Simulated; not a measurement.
# Hf4, PBE: a self-consistent calculation at fixed positions

Program: an electronic-structure code (development build), plane waves with its own PAW datasets. The cell is strained, with displaced atoms. It was generated, and needn't be a real material.

## Input

Lengths are in Å, energies in eV and positions fractional. Keys for the starting density, mixing and convergence are left out.

```yaml
crystal:
  lattice:
    - [4.650738, 2.713229, -0.042097]
    - [-1.512317, 2.647534, -0.002739]
    - [-0.031098, -0.022952, 4.879223]
  atoms:
    - { symbol: Hf, position: [0.188251, 0.545615, 0.139468] }
    - { symbol: Hf, position: [0.683822, 0.988229, 0.222775] }
    - { symbol: Hf, position: [0.372299, 0.045907, 0.72671] }
    - { symbol: Hf, position: [0.811678, 0.63009, 0.744562] }
kpoints:
  mp_grid: { grid: [4, 6, 4], shift: [0.5, 0.0, 0.5] }
magnetization:
  spin_polarized: false
scf:
  occupations: { method: fermi_dirac }
  lower_state_search: "off"
hamiltonian:
  pseudopotentials: { kind: paw }
  xc: pbe
basis:
  ecutwfc: 420
```

## Result

- Free energy: -62883.6170 eV per cell, -15720.9042 eV per atom (its zero depends on the PAW datasets)
- Energy extrapolated to zero smearing: -62883.5570 eV per cell
- Valence electrons: 104
- k-points at the start of the run: 48
- Spin: not polarised

Electrons near each atom are the smooth valence density's integral over a sphere (radii in Å: Hf 1.40). The spheres may overlap, only waves up to 11 Å⁻¹ are summed, and the values aren't ionic charges.

| Atom | Electrons |
|---|---|
| Hf 1 | 24.28 |
| Hf 2 | 24.30 |
| Hf 3 | 24.39 |
| Hf 4 | 24.38 |

Long-wave Fourier components of the smooth valence density, as its integral over the cell times exp(-iG·r), in electrons:

| h k l | d, Å | Re | Im |
|---|---|---|---|
| 1 0 0 | 5.384 | -7.76 | 4.46 |
| 0 0 1 | 4.879 | 13.9 | 5.20 |
| 1 0 -1 | 3.644 | 5.59 | -3.13 |
| 1 0 1 | 3.587 | 4.61 | -11.0 |
| 0 1 0 | 3.049 | 5.56 | 14.1 |
| 2 0 0 | 2.692 | -34.4 | 4.16 |
| 1 1 0 | 2.663 | -38.0 | 16.4 |
| 1 -1 0 | 2.643 | -16.0 | -1.18 |
| 0 1 -1 | 2.587 | -6.27 | 3.01 |
| 0 1 1 | 2.584 | -11.2 | 3.59 |
| 0 0 2 | 2.439 | -45.6 | -24.8 |
| 2 0 -1 | 2.373 | 34.8 | -17.4 |
| 1 1 -1 | 2.347 | -35.3 | 30.5 |
| 2 0 1 | 2.341 | -50.0 | -3.95 |

This state isn't known to be the ground state.
